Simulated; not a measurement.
# Mn2Cr2O8Fe, a composed functional +U: a self-consistent calculation at fixed positions

Program: an electronic-structure code (development build), plane waves with its own PAW datasets. The cell is a crystal's, with a point defect. It was generated, and needn't be a real material.

## Input

Lengths are in Å, energies in eV and positions fractional. Keys for the starting density, mixing and convergence are left out.

```yaml
crystal:
  lattice:
    - [2.70802, 4.202685, -0.157211]
    - [2.93137, -4.350258, -0.039288]
    - [0.229335, 0.090934, -6.71552]
  atoms:
    - { symbol: Mn, position: [0.99555, 0.997088, 0.997278] }
    - { symbol: Mn, position: [0.999854, 0.996367, 0.502875] }
    - { symbol: Cr, position: [0.365723, 0.638627, 0.751142] }
    - { symbol: Cr, position: [0.638351, 0.359858, 0.248737] }
    - { symbol: O, position: [0.248198, 0.759142, 0.960688] }
    - { symbol: O, position: [0.754104, 0.247232, 0.455463] }
    - { symbol: O, position: [0.755462, 0.244156, 0.037468] }
    - { symbol: O, position: [0.236706, 0.746604, 0.539441] }
    - { symbol: O, position: [0.713109, 0.769958, 0.75078] }
    - { symbol: O, position: [0.276527, 0.221036, 0.24784] }
    - { symbol: O, position: [0.778214, 0.722494, 0.24976] }
    - { symbol: O, position: [0.226283, 0.278291, 0.754003] }
    - { symbol: Fe, position: [0.795448, 0.354566, 0.764008] }
kpoints:
  mp_grid: { grid: [4, 4, 3], shift: [0.5, 0.5, 0.0] }
magnetization:
  spin_polarized: false
scf:
  occupations: { method: fermi_dirac }
  lower_state_search: "off"
hamiltonian:
  pseudopotentials: { kind: paw }
  xc:
    exchange: { pbe: { weight: 1.0, kappa: 0.603, mu: 0.2547 } }
    correlation: { pbe: { weight: 1.0, beta: 0.0406 } }
  hubbard:
    projectors: all-electron-ortho-atomic
    sites:
      - { species: Cr, l: d, u_eff: 5.53 }
      - { species: Fe, l: d, u_eff: 1.23 }
      - { species: Mn, l: d, u_eff: 3.89 }
basis:
  ecutwfc: 420
```

## Result

- Free energy: -23640.5108 eV per cell, -1818.5008 eV per atom (its zero depends on the PAW datasets)
- Energy extrapolated to zero smearing: -23640.3218 eV per cell
- Valence electrons: 122
- k-points at the start of the run: 24
- Spin: not polarised

Electrons near each atom are the smooth valence density's integral over a sphere (radii in Å: Mn 1.40, Cr 1.40, O 0.95, Fe 1.40). The spheres may overlap, only waves up to 11 Å⁻¹ are summed, and the values aren't ionic charges.

| Atom | Electrons |
|---|---|
| Mn 1 | 14.26 |
| Mn 2 | 14.20 |
| Cr 3 | 16.15 |
| Cr 4 | 15.86 |
| O 5 | 5.61 |
| O 6 | 5.66 |
| O 7 | 5.74 |
| O 8 | 5.57 |
| O 9 | 5.82 |
| O 10 | 5.71 |
| O 11 | 5.64 |
| O 12 | 5.68 |
| Fe 13 | 15.44 |

Eigenvalues of the Hubbard occupation matrices (for one spin):

- Mn 1 3d: 0.10 0.16 0.57 0.95 0.98
- Mn 2 3d: 0.11 0.15 0.57 0.96 0.98
- Cr 3 3d: 0.33 0.39 0.41 0.44 0.65
- Cr 4 3d: 0.34 0.36 0.38 0.49 0.60
- Fe 13 3d: 0.26 0.46 0.78 0.91 0.95

Long-wave Fourier components of the smooth valence density, as its integral over the cell times exp(-iG·r), in electrons:

| h k l | d, Å | Re | Im |
|---|---|---|---|
| 0 0 1 | 6.701 | 1.79 | 14.9 |
| 0 1 0 | 4.817 | 2.44 | -10.2 |
| 1 0 0 | 4.585 | 14.4 | 13.3 |
| 1 -1 0 | 4.271 | 7.08 | -4.97 |
| 0 1 1 | 3.994 | -11.6 | -9.02 |
| 1 0 1 | 3.920 | 8.79 | 4.73 |
| 0 1 -1 | 3.834 | 10.8 | 6.55 |
| 1 0 -1 | 3.661 | -8.61 | -2.11 |
| 1 -1 1 | 3.652 | -22.9 | -10.7 |
| 1 -1 -1 | 3.553 | 20.9 | 10.7 |
| 0 0 2 | 3.351 | -12.0 | 2.60 |
| 1 1 0 | 2.812 | 43.7 | -8.47 |
| 0 1 2 | 2.808 | 40.0 | 7.80 |
| 1 0 2 | 2.805 | 27.2 | -9.68 |

This state isn't known to be the ground state.
